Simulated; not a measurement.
# CuAs2Ca2O2, PBE +U: a self-consistent calculation at fixed positions

Program: an electronic-structure code (development build), plane waves with its own PAW datasets. The cell is a known structure type with other elements put in, then strained and with its atoms displaced. It was generated, and needn't be a real material.

## Input

Lengths are in Å, energies in eV and positions fractional. Keys for the starting density, mixing and convergence are left out.

```yaml
crystal:
  lattice:
    - [-0.040618, 3.952687, -0.062154]
    - [3.944411, -0.040618, -0.007001]
    - [1.965502, 2.076808, -7.324594]
  atoms:
    - { symbol: Cu, position: [0.494618, 0.498038, 0.018328], spin: 1.0 }
    - { symbol: As, position: [0.362067, 0.299359, 0.356046] }
    - { symbol: As, position: [0.644914, 0.694659, 0.651712] }
    - { symbol: Ca, position: [0.138574, 0.087842, 0.808354] }
    - { symbol: Ca, position: [0.892186, 0.907545, 0.209697] }
    - { symbol: O, position: [0.494932, 0.999633, 0.965101] }
    - { symbol: O, position: [0.007378, 0.522734, 0.996955] }
kpoints:
  mp_grid: { grid: [5, 5, 3], shift: [0.0, 0.0, 0.0] }
magnetization:
  spin_polarized: true
scf:
  occupations: { method: fermi_dirac }
hamiltonian:
  pseudopotentials: { kind: paw }
  xc: pbe
  hubbard:
    sites: [{ species: Cu, l: d, u_eff: 6.37 }]
    projectors: all-electron-ortho-atomic
basis:
  ecutwfc: 420
```

## Result

- Free energy: -21106.0421 eV per cell, -3015.1489 eV per atom (its zero depends on the PAW datasets)
- Energy extrapolated to zero smearing: -21105.9751 eV per cell
- Valence electrons: 81
- k-points at the start of the run: 38
- Spin: collinear, with every site's spin moment under 0.01 μB

Electrons near each atom are the smooth valence density's integral over a sphere (radii in Å: Cu 1.40, As 1.40, Ca 1.40, O 0.95). The spheres may overlap, only waves up to 11 Å⁻¹ are summed, and the values aren't ionic charges.

| Atom | Electrons |
|---|---|
| Cu 1 | 19.23 |
| As 2 | 13.90 |
| As 3 | 13.79 |
| Ca 4 | 8.82 |
| Ca 5 | 8.58 |
| O 6 | 5.66 |
| O 7 | 5.64 |

Eigenvalues of the Hubbard occupation matrices (spin up; spin down):

- Cu 1 3d: 0.90 0.93 0.99 0.99 1.00; 0.90 0.93 0.99 0.99 1.00

Long-wave Fourier components of the smooth valence density, as its integral over the cell times exp(-iG·r), in electrons:

| h k l | d, Å | Re | Im |
|---|---|---|---|
| 0 0 1 | 7.287 | 18.0 | -0.60 |
| 1 0 1 | 3.844 | -9.52 | -1.60 |
| 0 1 1 | 3.811 | -18.6 | 3.06 |
| 0 1 0 | 3.803 | -11.9 | 0.48 |
| 1 0 0 | 3.782 | -20.8 | -1.63 |
| 0 0 2 | 3.644 | 7.88 | 0.29 |
| 1 0 2 | 3.115 | 2.97 | -0.11 |
| 0 1 2 | 3.068 | 1.30 | 5.50 |
| 0 1 -1 | 3.056 | 1.87 | -1.56 |
| 1 0 -1 | 3.018 | 0.67 | -1.44 |
| 1 -1 0 | 2.820 | 33.8 | -2.17 |
| 1 1 1 | 2.763 | 34.7 | -3.26 |
| 1 -1 1 | 2.648 | -4.73 | -2.65 |
| 1 -1 -1 | 2.613 | 1.42 | 2.31 |

This state isn't known to be the ground state.
